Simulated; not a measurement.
# Se4Cr2K2, PBE: a self-consistent calculation at fixed positions

Program: an electronic-structure code (development build), plane waves with its own PAW datasets. The cell is strained, with displaced atoms. It was generated, and needn't be a real material.

## Input

Lengths are in Å, energies in eV and positions fractional. Keys for the starting density, mixing and convergence are left out.

```yaml
crystal:
  lattice:
    - [3.2341, 5.809858, 0.067354]
    - [3.390182, -2.026741, -0.135546]
    - [-0.885977, -2.133941, -7.548688]
  atoms:
    - { symbol: Se, position: [0.479746, 0.256855, 0.185873] }
    - { symbol: Se, position: [0.966178, 0.734537, 0.185008] }
    - { symbol: Se, position: [0.024847, 0.242094, 0.817311] }
    - { symbol: Se, position: [0.512894, 0.754232, 0.812222] }
    - { symbol: Cr, position: [0.247636, 0.76261, 0.999113] }
    - { symbol: Cr, position: [0.750695, 0.25019, 0.994493] }
    - { symbol: K, position: [0.750691, 0.735757, 0.501189] }
    - { symbol: K, position: [0.249861, 0.232657, 0.50105] }
kpoints:
  mp_grid: { grid: [3, 5, 3], shift: [0.5, 0.5, 0.5] }
magnetization:
  spin_polarized: false
scf:
  occupations: { method: fermi_dirac }
  lower_state_search: "off"
hamiltonian:
  pseudopotentials: { kind: paw }
  xc: pbe
basis:
  ecutwfc: 420
```

## Result

- Free energy: -31710.7049 eV per cell, -3963.8381 eV per atom (its zero depends on the PAW datasets)
- Energy extrapolated to zero smearing: -31710.4548 eV per cell
- Valence electrons: 110
- k-points at the start of the run: 23
- Spin: not polarised

Electrons near each atom are the smooth valence density's integral over a sphere (radii in Å: Se 1.40, Cr 1.40, K 1.40). The spheres may overlap, only waves up to 11 Å⁻¹ are summed, and the values aren't ionic charges.

| Atom | Electrons |
|---|---|
| Se 1 | 14.98 |
| Se 2 | 14.99 |
| Se 3 | 15.02 |
| Se 4 | 15.00 |
| Cr 5 | 13.04 |
| Cr 6 | 13.04 |
| K 7 | 7.87 |
| K 8 | 7.87 |

Long-wave Fourier components of the smooth valence density, as its integral over the cell times exp(-iG·r), in electrons:

| h k l | d, Å | Re | Im |
|---|---|---|---|
| 0 0 1 | 7.512 | 33.7 | 0.60 |
| 1 0 0 | 6.342 | -0.07 | 0.14 |
| 1 0 -1 | 5.771 | -1.14 | 0.08 |
| 1 0 1 | 4.259 | 2.05 | -0.06 |
| 0 1 0 | 3.941 | 0.16 | -0.06 |
| 1 0 -2 | 3.763 | 0.21 | -0.66 |
| 0 0 2 | 3.756 | -1.24 | 0.71 |
| 0 1 1 | 3.593 | 0.46 | 2.06 |
| 0 1 -1 | 3.395 | 0.33 | -2.68 |
| 1 -1 0 | 3.361 | -2.61 | -2.05 |
| 1 -1 -1 | 3.351 | 14.0 | 0.84 |
| 1 1 0 | 3.334 | 1.89 | -2.25 |
| 2 0 -1 | 3.296 | -3.42 | 0.48 |
| 2 0 0 | 3.171 | 13.2 | 2.05 |

This state isn't known to be the ground state.
